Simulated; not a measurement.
# Pd12B4, r2SCAN: a self-consistent calculation at fixed positions

Program: an electronic-structure code (development build), plane waves with its own PAW datasets. The cell is strained, with displaced atoms. It was generated, and needn't be a real material.

## Input

Lengths are in Å, energies in eV and positions fractional. Keys for the starting density, mixing and convergence are left out.

```yaml
crystal:
  lattice:
    - [5.516961, 0.09736, 0.108468]
    - [0.134794, 7.643429, 0.012673]
    - [0.096182, 0.008116, 4.92388]
  atoms:
    - { symbol: Pd, position: [0.043388, 0.239941, 0.839383] }
    - { symbol: Pd, position: [0.460775, 0.740188, 0.331954] }
    - { symbol: Pd, position: [0.51226, 0.235434, 0.679341] }
    - { symbol: Pd, position: [0.964638, 0.755, 0.153726] }
    - { symbol: B, position: [0.895683, 0.252573, 0.458242] }
    - { symbol: B, position: [0.643828, 0.730804, 0.944483] }
    - { symbol: B, position: [0.397272, 0.234973, 0.036423] }
    - { symbol: B, position: [0.103342, 0.750268, 0.555786] }
    - { symbol: Pd, position: [0.194426, 0.071921, 0.300338] }
    - { symbol: Pd, position: [0.316202, 0.909894, 0.811852] }
    - { symbol: Pd, position: [0.690038, 0.419635, 0.184985] }
    - { symbol: Pd, position: [0.817789, 0.574039, 0.656114] }
    - { symbol: Pd, position: [0.84326, 0.922466, 0.659147] }
    - { symbol: Pd, position: [0.665523, 0.07282, 0.198134] }
    - { symbol: Pd, position: [0.314806, 0.571493, 0.825186] }
    - { symbol: Pd, position: [0.163005, 0.442409, 0.292631] }
kpoints:
  mp_grid: { grid: [3, 3, 4], shift: [0.0, 0.5, 0.0] }
magnetization:
  spin_polarized: false
scf:
  occupations: { method: fermi_dirac }
  lower_state_search: "off"
hamiltonian:
  pseudopotentials: { kind: paw }
  xc: r2scan
basis:
  ecutwfc: 500
```

## Result

- Free energy: -84458.0331 eV per cell, -5278.6271 eV per atom (its zero depends on the PAW datasets)
- Energy extrapolated to zero smearing: -84457.9292 eV per cell
- Valence electrons: 228
- k-points at the start of the run: 19
- Spin: not polarised

Electrons near each atom are the smooth valence density's integral over a sphere (radii in Å: Pd 1.40, B 1.15). The spheres may overlap, only waves up to 11 Å⁻¹ are summed, and the values aren't ionic charges.

| Atom | Electrons |
|---|---|
| Pd 1 | 17.50 |
| Pd 2 | 17.49 |
| Pd 3 | 17.61 |
| Pd 4 | 17.56 |
| B 5 | 2.85 |
| B 6 | 2.95 |
| B 7 | 3.31 |
| B 8 | 3.14 |
| Pd 9 | 17.53 |
| Pd 10 | 17.50 |
| Pd 11 | 17.46 |
| Pd 12 | 17.58 |
| Pd 13 | 17.59 |
| Pd 14 | 17.52 |
| Pd 15 | 17.47 |
| Pd 16 | 17.46 |

Long-wave Fourier components of the smooth valence density, as its integral over the cell times exp(-iG·r), in electrons:

| h k l | d, Å | Re | Im |
|---|---|---|---|
| 0 1 0 | 7.640 | 0.61 | 2.92 |
| 1 0 0 | 5.511 | 2.36 | -4.41 |
| 0 0 1 | 4.921 | 0.94 | -3.12 |
| 1 1 0 | 4.546 | -1.49 | 1.01 |
| 1 -1 0 | 4.397 | -1.94 | -4.48 |
| 0 1 1 | 4.141 | -1.63 | -1.42 |
| 0 1 -1 | 4.133 | -1.80 | -5.29 |
| 0 2 0 | 3.820 | 3.02 | -4.65 |
| 1 0 1 | 3.744 | 6.36 | -5.84 |
| 1 0 -1 | 3.601 | -1.24 | -6.66 |
| 1 1 1 | 3.397 | 7.15 | 2.61 |
| 1 -1 1 | 3.329 | -5.43 | 7.46 |
| 1 1 -1 | 3.285 | 9.09 | -1.62 |
| 1 -1 -1 | 3.231 | -8.25 | -4.18 |

This state isn't known to be the ground state.
